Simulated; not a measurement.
# Bi2Cr4O8, PBE +U: a self-consistent calculation at fixed positions

Program: an electronic-structure code (development build), plane waves with its own PAW datasets. The cell is a known structure type with other elements put in, at an estimated volume. It was generated, and needn't be a real material.

## Input

Lengths are in Å, energies in eV and positions fractional. Keys for the starting density, mixing and convergence are left out.

```yaml
crystal:
  lattice:
    - [0.0, 4.50533706, 4.50533706]
    - [4.50533706, 0.0, 4.50533706]
    - [4.50533706, 4.50533706, 0.0]
  atoms:
    - { symbol: Bi, position: [0.125, 0.125, 0.125], spin: 0.0 }
    - { symbol: Bi, position: [0.875, 0.875, 0.875], spin: 0.0 }
    - { symbol: Cr, position: [0.5, 0.5, 0.5], spin: 3.0 }
    - { symbol: Cr, position: [0.0, 0.5, 0.5], spin: 3.0 }
    - { symbol: Cr, position: [0.5, 0.5, 0.0], spin: 3.0 }
    - { symbol: Cr, position: [0.5, 0.0, 0.5], spin: 3.0 }
    - { symbol: O, position: [0.26121, 0.26121, 0.26121], spin: 0.0 }
    - { symbol: O, position: [0.28363, 0.73879, 0.73879], spin: 0.0 }
    - { symbol: O, position: [0.26121, 0.26121, 0.71637], spin: 0.0 }
    - { symbol: O, position: [0.73879, 0.28363, 0.73879], spin: 0.0 }
    - { symbol: O, position: [0.71637, 0.26121, 0.26121], spin: 0.0 }
    - { symbol: O, position: [0.73879, 0.73879, 0.73879], spin: 0.0 }
    - { symbol: O, position: [0.26121, 0.71637, 0.26121], spin: 0.0 }
    - { symbol: O, position: [0.73879, 0.73879, 0.28363], spin: 0.0 }
kpoints:
  mp_grid: { grid: [4, 4, 4], shift: [0.0, 0.0, 0.0] }
magnetization:
  spin_polarized: true
scf:
  occupations: { method: fermi_dirac, width: 0.0342 }
hamiltonian:
  pseudopotentials: { kind: paw }
  xc: pbe
  hubbard:
    projectors: all-electron-ortho-atomic
    sites: [{ species: Cr, l: d, u_eff: 3.1 }]
basis:
  ecutwfc: 420
```

## Result

- Free energy: -42836.2844 eV per cell, -3059.7346 eV per atom (its zero depends on the PAW datasets)
- Energy extrapolated to zero smearing: -42836.2750 eV per cell
- Valence electrons: 134
- k-points at the start of the run: 36 (the crystal's symmetry wasn't imposed)
- Spin: collinear
- Total spin moment of the cell: about 14.0 μB

Electrons near each atom are the smooth valence density's integral over a sphere (radii in Å: Bi 1.40, Cr 1.40, O 0.95). The spheres may overlap, only waves up to 11 Å⁻¹ are summed, and the values aren't ionic charges. The spin moments are the program's own, from other spheres that don't overlap.

| Atom | Electrons | Spin moment, μB |
|---|---|---|
| Bi 1 | 13.00 | 0.00 |
| Bi 2 | 13.00 | 0.00 |
| Cr 3 | 13.22 | 3.02 |
| Cr 4 | 13.22 | 3.01 |
| Cr 5 | 13.22 | 3.00 |
| Cr 6 | 13.22 | 3.01 |
| O 7 | 5.69 | -0.08 |
| O 8 | 5.69 | -0.08 |
| O 9 | 5.69 | -0.07 |
| O 10 | 5.69 | -0.08 |
| O 11 | 5.69 | -0.08 |
| O 12 | 5.69 | -0.08 |
| O 13 | 5.69 | -0.08 |
| O 14 | 5.69 | -0.07 |

Long-wave Fourier components of the smooth valence density, as its integral over the cell times exp(-iG·r), in electrons:

| h k l | d, Å | Re | Im |
|---|---|---|---|
| 0 0 1 | 5.202 | -12.0 | 0.00 |
| 0 1 0 | 5.202 | -12.0 | 0.00 |
| 1 0 0 | 5.202 | -12.0 | 0.00 |
| 1 1 1 | 5.202 | 12.0 | 0.00 |
| 0 1 -1 | 3.186 | 17.4 | 0.00 |
| 1 0 -1 | 3.186 | 17.4 | 0.00 |
| 1 1 2 | 3.186 | -17.4 | 0.00 |
| 1 2 1 | 3.186 | -17.3 | 0.00 |
| 1 -1 0 | 3.186 | 17.4 | 0.00 |
| 2 1 1 | 3.186 | -17.4 | 0.00 |
| 0 1 2 | 2.717 | -26.2 | 0.00 |
| 0 2 1 | 2.717 | -26.2 | 0.00 |
| 1 0 2 | 2.717 | -26.2 | 0.00 |
| 1 1 -1 | 2.717 | 26.2 | 0.00 |

This state isn't known to be the ground state.
